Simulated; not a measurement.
# S4CdCl2, a composed functional: a self-consistent calculation at fixed positions

Program: an electronic-structure code (development build), plane waves with its own PAW datasets. The cell is a known structure type with other elements put in, at an estimated volume. It was generated, and needn't be a real material.

## Input

Lengths are in Å, energies in eV and positions fractional. Keys for the starting density, mixing and convergence are left out.

```yaml
crystal:
  lattice:
    - [0.0, 5.866047, 0.0]
    - [5.866047, 0.0, 0.0]
    - [2.933024, 2.933024, -5.440116]
  atoms:
    - { symbol: S, position: [0.37, 0.38, 0.74] }
    - { symbol: S, position: [0.62, 0.11, 0.26] }
    - { symbol: S, position: [0.89, 0.88, 0.74] }
    - { symbol: S, position: [0.12, 0.63, 0.26] }
    - { symbol: Cd, position: [0.5, 0.5, 0.0] }
    - { symbol: Cl, position: [0.75, 0.25, 0.5] }
    - { symbol: Cl, position: [0.0, 0.0, 0.0] }
kpoints:
  mp_grid: { grid: [4, 4, 4], shift: [0.0, 0.0, 0.0] }
magnetization:
  spin_polarized: false
scf:
  occupations: { method: tetrahedron }
  lower_state_search: "off"
hamiltonian:
  pseudopotentials: { kind: paw }
  xc: { exchange: r2scan, correlation: pbe }
basis:
  ecutwfc: 500
```

## Result

- Free energy: -14051.1360 eV per cell, -2007.3051 eV per atom (its zero depends on the PAW datasets)
- Valence electrons: 58
- k-points at the start of the run: 14
- Spin: not polarised

Electrons near each atom are the smooth valence density's integral over a sphere (radii in Å: S 1.32, Cd 1.40, Cl 1.28). The spheres may overlap, only waves up to 11 Å⁻¹ are summed, and the values aren't ionic charges.

| Atom | Electrons |
|---|---|
| S 1 | 5.05 |
| S 2 | 5.05 |
| S 3 | 5.05 |
| S 4 | 5.05 |
| Cd 5 | 18.71 |
| Cl 6 | 6.05 |
| Cl 7 | 6.06 |

Long-wave Fourier components of the smooth valence density, as its integral over the cell times exp(-iG·r), in electrons:

| h k l | d, Å | Re | Im |
|---|---|---|---|
| 0 0 1 | 5.440 | 16.1 | 0.00 |
| 0 1 0 | 5.163 | -11.3 | -4.91 |
| 0 1 1 | 5.163 | -11.3 | 4.91 |
| 1 0 0 | 5.163 | -11.3 | 4.91 |
| 1 0 1 | 5.163 | -11.3 | -4.91 |
| 1 1 1 | 4.148 | 15.8 | 0.00 |
| 1 -1 0 | 4.148 | 15.8 | 0.00 |
| 1 1 0 | 3.299 | 21.8 | 11.8 |
| 1 1 2 | 3.299 | 21.8 | -11.8 |
| 1 -1 1 | 3.299 | 21.8 | 11.8 |
| 1 -1 -1 | 3.299 | 21.8 | -11.8 |
| 0 1 2 | 3.085 | -10.6 | -3.50 |
| 0 1 -1 | 3.085 | -10.6 | 3.50 |
| 1 0 2 | 3.085 | -10.6 | 3.50 |

This state isn't known to be the ground state.
